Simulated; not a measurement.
# Al2N6Ti8, r2SCAN: a self-consistent calculation at fixed positions

Program: an electronic-structure code (development build), plane waves with its own PAW datasets. The cell is a slab in vacuum. It was generated, and needn't be a real material.

## Input

Lengths are in Å, energies in eV and positions fractional. Keys for the starting density, mixing and convergence are left out.

```yaml
crystal:
  lattice:
    - [2.936371, 0.0, 0.0]
    - [-0.005174, 22.973763, 0.0]
    - [0.0, 0.0, 14.604366]
  atoms:
    - { symbol: Al, position: [0.562333, 0.253686, 0.080594] }
    - { symbol: Al, position: [0.029684, 0.749615, 0.141698] }
    - { symbol: "N", position: [0.104, 0.004522, 0.035674] }
    - { symbol: "N", position: [0.066831, 0.499946, 0.020345] }
    - { symbol: Ti, position: [0.082845, 0.157207, 0.027408] }
    - { symbol: Ti, position: [0.034897, 0.649208, 0.025994] }
    - { symbol: Ti, position: [0.007982, 0.345959, 0.027344] }
    - { symbol: Ti, position: [0.118566, 0.844527, 0.037462] }
    - { symbol: Ti, position: [0.526586, 0.054833, 0.098264] }
    - { symbol: Ti, position: [0.076584, 0.556019, 0.13309] }
    - { symbol: Ti, position: [0.603079, 0.444596, 0.105527] }
    - { symbol: Ti, position: [0.008124, 0.944176, 0.147135] }
    - { symbol: "N", position: [0.069518, 0.106334, 0.143022] }
    - { symbol: "N", position: [0.584159, 0.602511, 0.079752] }
    - { symbol: "N", position: [0.02408, 0.393114, 0.148385] }
    - { symbol: "N", position: [0.608238, 0.894643, 0.087081] }
kpoints:
  mp_grid: { grid: [6, 1, 1], shift: [0.0, 0.0, 0.0] }
magnetization:
  spin_polarized: false
scf:
  occupations: { method: fermi_dirac }
  lower_state_search: "off"
hamiltonian:
  pseudopotentials: { kind: paw }
  xc: r2scan
basis:
  ecutwfc: 500
```

## Result

- Free energy: -23420.3147 eV per cell, -1463.7697 eV per atom (its zero depends on the PAW datasets)
- Energy extrapolated to zero smearing: -23420.0306 eV per cell
- Valence electrons: 132
- k-points at the start of the run: 4
- Spin: not polarised

Electrons near each atom are the smooth valence density's integral over a sphere (radii in Å: Al 1.40, N 1.02, Ti 1.40). The spheres may overlap, only waves up to 11 Å⁻¹ are summed, and the values aren't ionic charges.

| Atom | Electrons |
|---|---|
| Al 1 | 2.01 |
| Al 2 | 1.81 |
| N 3 | 4.71 |
| N 4 | 4.55 |
| Ti 5 | 10.79 |
| Ti 6 | 11.14 |
| Ti 7 | 10.82 |
| Ti 8 | 11.05 |
| Ti 9 | 11.53 |
| Ti 10 | 11.31 |
| Ti 11 | 11.34 |
| Ti 12 | 11.18 |
| N 13 | 4.82 |
| N 14 | 5.05 |
| N 15 | 4.85 |
| N 16 | 4.99 |

Long-wave Fourier components of the smooth valence density, as the integral over the cell of the density times exp(-iG·r), in electrons:

| h k l | d, Å | Re | Im |
|---|---|---|---|
| 0 1 0 | 22.974 | -0.68 | -0.54 |
| 0 0 1 | 14.604 | 108 | -58.7 |
| 0 1 1 | 12.325 | -0.52 | -2.00 |
| 0 1 -1 | 12.325 | -1.93 | 0.15 |
| 0 2 0 | 11.487 | 28.2 | -0.21 |
| 0 2 1 | 9.029 | 20.1 | -23.1 |
| 0 2 -1 | 9.029 | 16.8 | 20.5 |
| 0 3 0 | 7.658 | -0.39 | 0.99 |
| 0 0 2 | 7.302 | 54.2 | -82.4 |
| 0 1 2 | 6.959 | -1.42 | -2.43 |
| 0 1 -2 | 6.959 | -2.74 | -0.27 |
| 0 3 1 | 6.782 | -0.41 | 1.07 |
| 0 3 -1 | 6.782 | -0.68 | 0.64 |
| 0 2 2 | 6.162 | -1.91 | -31.9 |

This state isn't known to be the ground state.
